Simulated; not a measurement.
# AgLa, a composed functional: a self-consistent calculation at fixed positions

Program: an electronic-structure code (development build), plane waves with its own PAW datasets. The cell is a known structure type with other elements put in, at an estimated volume. It was generated, and needn't be a real material.

## Input

Lengths are in Å, energies in eV and positions fractional. Keys for the starting density, mixing and convergence are left out.

```yaml
crystal:
  lattice:
    - [3.752074, 0.0, 0.0]
    - [0.0, 3.752074, 0.0]
    - [0.0, 0.0, 3.752074]
  atoms:
    - { symbol: Ag, position: [0.0, 0.0, 0.0] }
    - { symbol: La, position: [0.5, 0.5, 0.5] }
kpoints:
  mp_grid: { grid: [3, 3, 3], shift: [0, 0, 0] }
magnetization:
  spin_polarized: false
scf:
  occupations: { method: gaussian, width: 0.0326 }
hamiltonian:
  pseudopotentials: { kind: paw }
  xc: { exchange: pbesol, correlation: pbesol, exx: { coeff: 0.296 } }
basis:
  ecutwfc: 420
```

## Result

The hybrid ran on the mesh above. Its free energy and density were then corrected to a 5×5×5 mesh, by adding the change that a PBEsol run showed between the two meshes.

- Free energy: -13743.3548 eV per cell, -6871.6774 eV per atom (its zero depends on the PAW datasets)
- Valence electrons: 30
- k-points at the start of the run: 4
- Spin: not polarised

Electrons near each atom are the smooth valence density's integral over a sphere (radii in Å: Ag 1.40, La 1.40). The spheres may overlap, only waves up to 11 Å⁻¹ are summed, and the values aren't ionic charges.

| Atom | Electrons |
|---|---|
| Ag 1 | 18.16 |
| La 2 | 8.15 |

Long-wave Fourier components of the smooth valence density, as its integral over the cell times exp(-iG·r), in electrons:

| h k l | d, Å | Re | Im |
|---|---|---|---|
| 0 0 1 | 3.752 | 9.11 | 0.00 |
| 0 1 0 | 3.752 | 9.11 | 0.00 |
| 1 0 0 | 3.752 | 9.11 | 0.00 |
| 0 1 1 | 2.653 | 14.5 | 0.00 |
| 0 1 -1 | 2.653 | 14.5 | 0.00 |
| 1 0 1 | 2.653 | 14.5 | 0.00 |
| 1 0 -1 | 2.653 | 14.5 | 0.00 |
| 1 1 0 | 2.653 | 14.5 | 0.00 |
| 1 -1 0 | 2.653 | 14.5 | 0.00 |
| 1 1 1 | 2.166 | 7.21 | 0.00 |
| 1 1 -1 | 2.166 | 7.21 | 0.00 |
| 1 -1 1 | 2.166 | 7.21 | 0.00 |
| 1 -1 -1 | 2.166 | 7.21 | 0.00 |
| 0 0 2 | 1.876 | 8.60 | 0.00 |

This state isn't known to be the ground state.
